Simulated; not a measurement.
# Ca2Au4, PBE: a self-consistent calculation at fixed positions

Program: an electronic-structure code (development build), plane waves with its own PAW datasets. The cell is strained, with displaced atoms. It was generated, and needn't be a real material.

## Input

Lengths are in Å, energies in eV and positions fractional. Keys for the starting density, mixing and convergence are left out.

```yaml
crystal:
  lattice:
    - [-2.384498, 3.634164, 4.134604]
    - [4.702301, -0.036481, -0.006]
    - [2.32831, 3.586395, -4.124676]
  atoms:
    - { symbol: Ca, position: [0.833531, 0.636576, 0.70365] }
    - { symbol: Ca, position: [0.176689, 0.467248, 0.304369] }
    - { symbol: Au, position: [0.192133, 0.176682, 0.865399] }
    - { symbol: Au, position: [0.627928, 0.183067, 0.297701] }
    - { symbol: Au, position: [0.781739, 0.82807, 0.116243] }
    - { symbol: Au, position: [0.34924, 0.83303, 0.717935] }
kpoints:
  mp_grid: { grid: [4, 5, 4], shift: [0.0, 0.5, 0.5] }
magnetization:
  spin_polarized: false
scf:
  occupations: { method: fermi_dirac }
  lower_state_search: "off"
hamiltonian:
  pseudopotentials: { kind: paw }
  xc: pbe
basis:
  ecutwfc: 420
```

## Result

- Free energy: -56234.8843 eV per cell, -9372.4807 eV per atom (its zero depends on the PAW datasets)
- Energy extrapolated to zero smearing: -56234.8523 eV per cell
- Valence electrons: 96
- k-points at the start of the run: 40
- Spin: not polarised

Electrons near each atom are the smooth valence density's integral over a sphere (radii in Å: Ca 1.40, Au 1.40). The spheres may overlap, only waves up to 11 Å⁻¹ are summed, and the values aren't ionic charges.

| Atom | Electrons |
|---|---|
| Ca 1 | 8.44 |
| Ca 2 | 8.38 |
| Au 3 | 17.91 |
| Au 4 | 17.84 |
| Au 5 | 17.87 |
| Au 6 | 17.88 |

Long-wave Fourier components of the smooth valence density, as its integral over the cell times exp(-iG·r), in electrons:

| h k l | d, Å | Re | Im |
|---|---|---|---|
| 1 0 0 | 5.441 | -4.19 | -0.98 |
| 0 0 1 | 5.427 | 9.86 | 1.86 |
| 1 0 -1 | 4.127 | -21.5 | -2.49 |
| 1 -1 -1 | 4.090 | 16.5 | -1.33 |
| 0 1 0 | 4.081 | 15.2 | 3.00 |
| 1 -1 0 | 3.968 | 0.75 | -0.55 |
| 0 1 1 | 3.912 | -3.25 | 4.92 |
| 1 0 1 | 3.610 | 35.3 | 4.61 |
| 2 -1 -1 | 2.865 | -12.9 | -1.72 |
| 0 1 -1 | 2.855 | 17.6 | -1.88 |
| 1 -1 -2 | 2.840 | 17.4 | 5.76 |
| 1 1 0 | 2.838 | -15.8 | 2.31 |
| 2 -1 0 | 2.727 | 27.4 | 5.99 |
| 2 0 0 | 2.721 | -27.2 | -3.14 |

This state isn't known to be the ground state.
